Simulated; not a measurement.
# LaSi3Ir, PBE: a self-consistent calculation at fixed positions

Program: an electronic-structure code (development build), plane waves with its own PAW datasets. The cell is strained, with displaced atoms. It was generated, and needn't be a real material.

## Input

Lengths are in Å, energies in eV and positions fractional. Keys for the starting density, mixing and convergence are left out.

```yaml
crystal:
  lattice:
    - [-0.033549, 4.32959, 0.032364]
    - [4.354653, -0.033549, -0.020648]
    - [2.184274, 2.110838, -4.95904]
  atoms:
    - { symbol: La, position: [0.988145, 0.991584, 0.012309] }
    - { symbol: Si, position: [0.766147, 0.248151, 0.481502] }
    - { symbol: Si, position: [0.267386, 0.764292, 0.481354] }
    - { symbol: Ir, position: [0.6813, 0.665304, 0.696068] }
    - { symbol: Si, position: [0.405728, 0.395793, 0.186022] }
kpoints:
  mp_grid: { grid: [5, 5, 4], shift: [0.5, 0.0, 0.5] }
magnetization:
  spin_polarized: false
scf:
  occupations: { method: fermi_dirac }
  lower_state_search: "off"
hamiltonian:
  pseudopotentials: { kind: paw }
  xc: pbe
basis:
  ecutwfc: 420
```

## Result

- Free energy: -20096.9413 eV per cell, -4019.3883 eV per atom (its zero depends on the PAW datasets)
- Energy extrapolated to zero smearing: -20096.9118 eV per cell
- Valence electrons: 40
- k-points at the start of the run: 50
- Spin: not polarised

Electrons near each atom are the smooth valence density's integral over a sphere (radii in Å: La 1.40, Si 1.40, Ir 1.40). The spheres may overlap, only waves up to 11 Å⁻¹ are summed, and the values aren't ionic charges.

| Atom | Electrons |
|---|---|
| La 1 | 8.24 |
| Si 2 | 3.57 |
| Si 3 | 3.56 |
| Ir 4 | 16.29 |
| Si 5 | 3.50 |

Long-wave Fourier components of the smooth valence density, as its integral over the cell times exp(-iG·r), in electrons:

| h k l | d, Å | Re | Im |
|---|---|---|---|
| 0 0 1 | 4.964 | -1.32 | 9.58 |
| 0 1 1 | 4.001 | -4.03 | -8.78 |
| 1 0 0 | 3.990 | -0.92 | 10.7 |
| 0 1 0 | 3.974 | -1.75 | 9.89 |
| 1 0 1 | 3.947 | -4.65 | -7.62 |
| 1 -1 0 | 3.094 | 13.2 | -0.86 |
| 1 1 1 | 3.047 | 12.7 | -2.35 |
| 1 0 -1 | 2.648 | 11.8 | 0.54 |
| 0 1 2 | 2.647 | 11.4 | -2.64 |
| 1 -1 -1 | 2.646 | 1.04 | -7.14 |
| 0 1 -1 | 2.623 | 11.5 | 1.35 |
| 1 0 2 | 2.611 | 10.7 | -3.36 |
| 1 -1 1 | 2.606 | 2.43 | 7.51 |
| 1 1 0 | 2.601 | -0.47 | -6.11 |

This state isn't known to be the ground state.
